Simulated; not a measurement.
# Cl6Cs2Ru2, a composed functional: a self-consistent calculation at fixed positions

Program: an electronic-structure code (development build), plane waves with its own PAW datasets. The cell is a known structure type with other elements put in, at an estimated volume. It was generated, and needn't be a real material.

## Input

Lengths are in Å, energies in eV and positions fractional. Keys for the starting density, mixing and convergence are left out.

```yaml
crystal:
  lattice:
    - [0.0, 7.121909, 0.0]
    - [7.121909, 0.0, 0.0]
    - [3.560955, 3.560955, -5.336772]
  atoms:
    - { symbol: Cl, position: [0.2164, 0.2164, 0.0] }
    - { symbol: Cl, position: [0.2164, 0.7836, 0.0] }
    - { symbol: Cl, position: [0.7836, 0.7836, 0.0] }
    - { symbol: Cl, position: [0.7836, 0.2164, 0.0] }
    - { symbol: Cs, position: [0.75, 0.25, 0.5] }
    - { symbol: Cs, position: [0.25, 0.75, 0.5] }
    - { symbol: Ru, position: [0.5, 0.5, 0.0] }
    - { symbol: Ru, position: [0.0, 0.0, 0.0] }
    - { symbol: Cl, position: [0.2904, 0.2904, 0.4192] }
    - { symbol: Cl, position: [0.7096, 0.7096, 0.5808] }
kpoints:
  mp_grid: { grid: [3, 3, 4], shift: [0.0, 0.0, 0.5] }
magnetization:
  spin_polarized: false
scf:
  occupations: { method: fermi_dirac, width: 0.0118 }
  lower_state_search: "off"
hamiltonian:
  pseudopotentials: { kind: paw }
  xc: { exchange: { b88: 0.71, slater: 0.29 }, correlation: pbesol }
total_charge: 2
basis:
  ecutwfc: 420
```

## Result

- Free energy: -29395.6922 eV per cell, -2939.5692 eV per atom (its zero depends on the PAW datasets)
- Energy extrapolated to zero smearing: -29395.6789 eV per cell
- Valence electrons: 90
- k-points at the start of the run: 12
- Spin: not polarised

Electrons near each atom are the smooth valence density's integral over a sphere (radii in Å: Cl 1.28, Cs 1.40, Ru 1.40). The spheres may overlap, only waves up to 11 Å⁻¹ are summed, and the values aren't ionic charges.

| Atom | Electrons |
|---|---|
| Cl 1 | 6.22 |
| Cl 2 | 6.22 |
| Cl 3 | 6.22 |
| Cl 4 | 6.22 |
| Cs 5 | 6.63 |
| Cs 6 | 6.63 |
| Ru 7 | 14.69 |
| Ru 8 | 15.35 |
| Cl 9 | 6.18 |
| Cl 10 | 6.18 |

Long-wave Fourier components of the smooth valence density, as its integral over the cell times exp(-iG·r), in electrons:

| h k l | d, Å | Re | Im |
|---|---|---|---|
| 0 1 0 | 5.924 | 1.97 | 0.00 |
| 0 1 1 | 5.924 | 1.97 | 0.00 |
| 1 0 0 | 5.924 | 1.97 | 0.00 |
| 1 0 1 | 5.924 | 1.97 | 0.00 |
| 0 0 1 | 5.337 | 26.8 | 0.00 |
| 1 1 1 | 5.036 | 26.0 | 0.00 |
| 1 -1 0 | 5.036 | 26.0 | 0.00 |
| 1 -1 1 | 3.663 | 23.6 | 0.00 |
| 1 1 0 | 3.663 | 23.5 | 0.00 |
| 1 1 2 | 3.663 | 23.5 | 0.00 |
| 1 -1 -1 | 3.663 | 23.6 | 0.00 |
| 0 2 1 | 3.561 | 22.8 | 0.00 |
| 2 0 1 | 3.561 | 22.8 | 0.00 |
| 1 0 2 | 3.183 | 8.41 | 0.00 |

This state isn't known to be the ground state.
